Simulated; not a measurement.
# Pb2Sr4, r2SCAN: a self-consistent calculation at fixed positions

Program: an electronic-structure code (development build), plane waves with its own PAW datasets. The cell is a known structure type with other elements put in, at an estimated volume. It was generated, and needn't be a real material.

## Input

Lengths are in Å, energies in eV and positions fractional. Keys for the starting density, mixing and convergence are left out.

```yaml
crystal:
  lattice:
    - [3.089307, 5.350835, 0.0]
    - [-3.089307, 5.350835, 0.0]
    - [0.0, 0.0, 8.04555]
  atoms:
    - { symbol: Pb, position: [0.3333, 0.3334, 0.276] }
    - { symbol: Pb, position: [0.6666, 0.6667, 0.776] }
    - { symbol: Sr, position: [0.0, 0.0, 0.028] }
    - { symbol: Sr, position: [0.0, 0.0, 0.528] }
    - { symbol: Sr, position: [0.3333, 0.3334, 0.796] }
    - { symbol: Sr, position: [0.6666, 0.6667, 0.296] }
kpoints:
  mp_grid: { grid: [4, 4, 3], shift: [0.0, 0.0, 0.0] }
magnetization:
  spin_polarized: false
scf:
  occupations: { method: fermi_dirac, width: 0.0413 }
  lower_state_search: "off"
hamiltonian:
  pseudopotentials: { kind: paw }
  xc: r2scan
basis:
  ecutwfc: 500
```

## Result

- Free energy: -38065.6174 eV per cell, -6344.2696 eV per atom (its zero depends on the PAW datasets)
- Energy extrapolated to zero smearing: -38065.6124 eV per cell
- Valence electrons: 68
- k-points at the start of the run: 17
- Spin: not polarised

Electrons near each atom are the smooth valence density's integral over a sphere (radii in Å: Pb 1.40, Sr 1.40). The spheres may overlap, only waves up to 11 Å⁻¹ are summed, and the values aren't ionic charges.

| Atom | Electrons |
|---|---|
| Pb 1 | 12.03 |
| Pb 2 | 12.03 |
| Sr 3 | 7.94 |
| Sr 4 | 7.94 |
| Sr 5 | 7.96 |
| Sr 6 | 7.96 |

Long-wave Fourier components of the smooth valence density, as the integral over the cell of the density times exp(-iG·r), in electrons:

| h k l | d, Å | Re | Im |
|---|---|---|---|
| 0 1 0 | 5.351 | -4.16 | 0.01 |
| 1 0 0 | 5.351 | -4.16 | -0.01 |
| 1 1 0 | 5.351 | -4.15 | 0.00 |
| 0 1 1 | 4.455 | -6.97 | -0.28 |
| 0 1 -1 | 4.455 | 6.97 | -0.29 |
| 1 0 1 | 4.455 | -6.97 | -0.29 |
| 1 0 -1 | 4.455 | 6.97 | -0.28 |
| 1 1 1 | 4.455 | 6.97 | 0.28 |
| 1 1 -1 | 4.455 | -6.97 | 0.28 |
| 0 0 2 | 4.023 | -17.3 | 8.70 |
| 0 1 2 | 3.215 | 20.9 | -8.66 |
| 0 1 -2 | 3.215 | 20.9 | 8.65 |
| 1 0 2 | 3.215 | 20.9 | -8.65 |
| 1 0 -2 | 3.215 | 20.9 | 8.66 |

This state isn't known to be the ground state.
